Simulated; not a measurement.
# Pd4Ta2, r2SCAN with spin-orbit coupling: a self-consistent calculation at fixed positions

Program: an electronic-structure code (development build), plane waves with its own PAW datasets. The cell is a known structure type with other elements put in, at an estimated volume. It was generated, and needn't be a real material.

## Input

Lengths are in Å, energies in eV and positions fractional. Keys for the starting density, mixing and convergence are left out.

```yaml
crystal:
  lattice:
    - [2.14283, 3.711494, 0.0]
    - [6.428492, -3.711494, 0.0]
    - [0.0, 0.0, 2.80244]
  atoms:
    - { symbol: Pd, position: [0.0, 0.3333, 0.5], spin: 1, spin_axis: [0.0, 0.0, 1.0] }
    - { symbol: Pd, position: [0.5, 0.8333, 0.5], spin: -1, spin_axis: [0.0, 0.0, 1.0] }
    - { symbol: Pd, position: [0.49995, 0.16665, 0.5], spin: 1, spin_axis: [0.0, 0.0, 1.0] }
    - { symbol: Pd, position: [0.99995, 0.66665, 0.5], spin: -1, spin_axis: [0.0, 0.0, 1.0] }
    - { symbol: Ta, position: [0.0, 0.0, 0.0] }
    - { symbol: Ta, position: [0.5, 0.5, 0.0] }
kpoints:
  mp_grid: { grid: [4, 3, 6], shift: [0.0, 0.5, 0.0] }
magnetization:
  noncollinear: true
  spin_orbit: true
scf:
  occupations: { method: methfessel_paxton, width: 0.0347 }
hamiltonian:
  pseudopotentials: { kind: paw_fr }
  xc: r2scan
basis:
  ecutwfc: 500
```

## Result

- Free energy: -47755.3302 eV per cell, -7959.2217 eV per atom (its zero depends on the PAW datasets)
- Energy extrapolated to zero smearing: -47755.3300 eV per cell
- Valence electrons: 98
- k-points at the start of the run: 28
- Spin: spinor wavefunctions, with every site's spin moment under 0.01 μB

Electrons near each atom are the smooth valence density's integral over a sphere (radii in Å: Pd 1.40, Ta 1.40). The spheres may overlap, only waves up to 11 Å⁻¹ are summed, and the values aren't ionic charges.

| Atom | Electrons |
|---|---|
| Pd 1 | 17.77 |
| Pd 2 | 17.77 |
| Pd 3 | 17.77 |
| Pd 4 | 17.77 |
| Ta 5 | 11.23 |
| Ta 6 | 11.23 |

Long-wave Fourier components of the smooth valence density, as the integral over the cell of the density times exp(-iG·r), in electrons:

| h k l | d, Å | Re | Im |
|---|---|---|---|
| 1 -1 0 | 3.712 | -10.6 | 0.00 |
| 0 2 0 | 3.712 | -10.6 | -0.01 |
| 1 1 0 | 3.712 | -10.6 | -0.01 |
| 0 0 1 | 2.802 | -32.2 | 0.00 |
| 1 -1 1 | 2.236 | 25.6 | 0.00 |
| 1 -1 -1 | 2.236 | 25.6 | 0.00 |
| 0 2 1 | 2.236 | 25.6 | 0.01 |
| 0 2 -1 | 2.236 | 25.6 | 0.01 |
| 1 1 1 | 2.236 | 25.6 | 0.01 |
| 1 1 -1 | 2.236 | 25.6 | 0.01 |
| 1 -3 0 | 2.143 | 40.6 | -0.01 |
| 2 0 0 | 2.143 | 40.6 | 0.01 |
| 1 3 0 | 2.143 | 40.6 | 0.02 |
| 2 -2 0 | 1.856 | -7.13 | 0.00 |

This state isn't known to be the ground state.
